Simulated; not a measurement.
# Cs2Y2Cd2Se6, r2SCAN: a self-consistent calculation at fixed positions

Program: an electronic-structure code (development build), plane waves with its own PAW datasets. The cell is disordered. It was generated, and needn't be a real material.

## Input

Lengths are in Å, energies in eV and positions fractional. Keys for the starting density, mixing and convergence are left out.

```yaml
crystal:
  lattice:
    - [7.798405, 1.553722, -0.202808]
    - [-1.141935, 6.875883, -0.924767]
    - [1.464395, -1.212326, 7.305042]
  atoms:
    - { symbol: Cs, position: [0.419375, 0.044745, 0.867871] }
    - { symbol: Cs, position: [0.883409, 0.447424, 0.095704] }
    - { symbol: "Y", position: [0.717593, 0.361095, 0.632811] }
    - { symbol: "Y", position: [0.264787, 0.507251, 0.744043] }
    - { symbol: Cd, position: [0.974422, 0.692949, 0.564831] }
    - { symbol: Cd, position: [0.480638, 0.316123, 0.32212] }
    - { symbol: Se, position: [0.571724, 0.709095, 0.447645] }
    - { symbol: Se, position: [0.260069, 0.8777, 0.446379] }
    - { symbol: Se, position: [0.140314, 0.23626, 0.319414] }
    - { symbol: Se, position: [0.09204, 0.86769, 0.1011] }
    - { symbol: Se, position: [0.773603, 0.038267, 0.232258] }
    - { symbol: Se, position: [0.46833, 0.665166, 0.081386] }
kpoints:
  mp_grid: { grid: [3, 3, 3], shift: [0.0, 0.0, 0.0] }
magnetization:
  spin_polarized: false
scf:
  occupations: { method: fermi_dirac }
  lower_state_search: "off"
hamiltonian:
  pseudopotentials: { kind: paw }
  xc: r2scan
basis:
  ecutwfc: 500
```

## Result

- Free energy: -68498.9624 eV per cell, -5708.2469 eV per atom (its zero depends on the PAW datasets)
- Energy extrapolated to zero smearing: -68498.8564 eV per cell
- Valence electrons: 176
- k-points at the start of the run: 14
- Spin: not polarised

Electrons near each atom are the smooth valence density's integral over a sphere (radii in Å: Cs 1.40, Y 1.40, Cd 1.40, Se 1.40). The spheres may overlap, only waves up to 11 Å⁻¹ are summed, and the values aren't ionic charges.

| Atom | Electrons |
|---|---|
| Cs 1 | 6.72 |
| Cs 2 | 6.70 |
| Y 3 | 8.67 |
| Y 4 | 8.66 |
| Cd 5 | 18.63 |
| Cd 6 | 18.68 |
| Se 7 | 14.89 |
| Se 8 | 14.82 |
| Se 9 | 14.91 |
| Se 10 | 14.90 |
| Se 11 | 14.89 |
| Se 12 | 14.85 |

Long-wave Fourier components of the smooth valence density, as its integral over the cell times exp(-iG·r), in electrons:

| h k l | d, Å | Re | Im |
|---|---|---|---|
| 1 0 0 | 7.856 | -8.82 | -14.4 |
| 0 0 1 | 7.077 | -28.6 | -46.2 |
| 0 1 0 | 6.649 | -3.67 | 19.8 |
| 0 1 -1 | 5.890 | 21.4 | 15.9 |
| 1 0 1 | 5.711 | -0.88 | 7.19 |
| 1 1 0 | 5.295 | 20.4 | 1.07 |
| 1 0 -1 | 4.898 | 0.72 | -8.12 |
| 1 -1 0 | 4.880 | 7.29 | -13.8 |
| 1 -1 1 | 4.840 | 8.88 | -5.58 |
| 1 1 -1 | 4.594 | 17.1 | 13.2 |
| 0 1 1 | 4.213 | -5.21 | -21.6 |
| 1 1 1 | 3.957 | 8.78 | -14.7 |
| 2 0 0 | 3.928 | 17.9 | -8.07 |
| 2 0 1 | 3.682 | -8.37 | 0.59 |

This state isn't known to be the ground state.
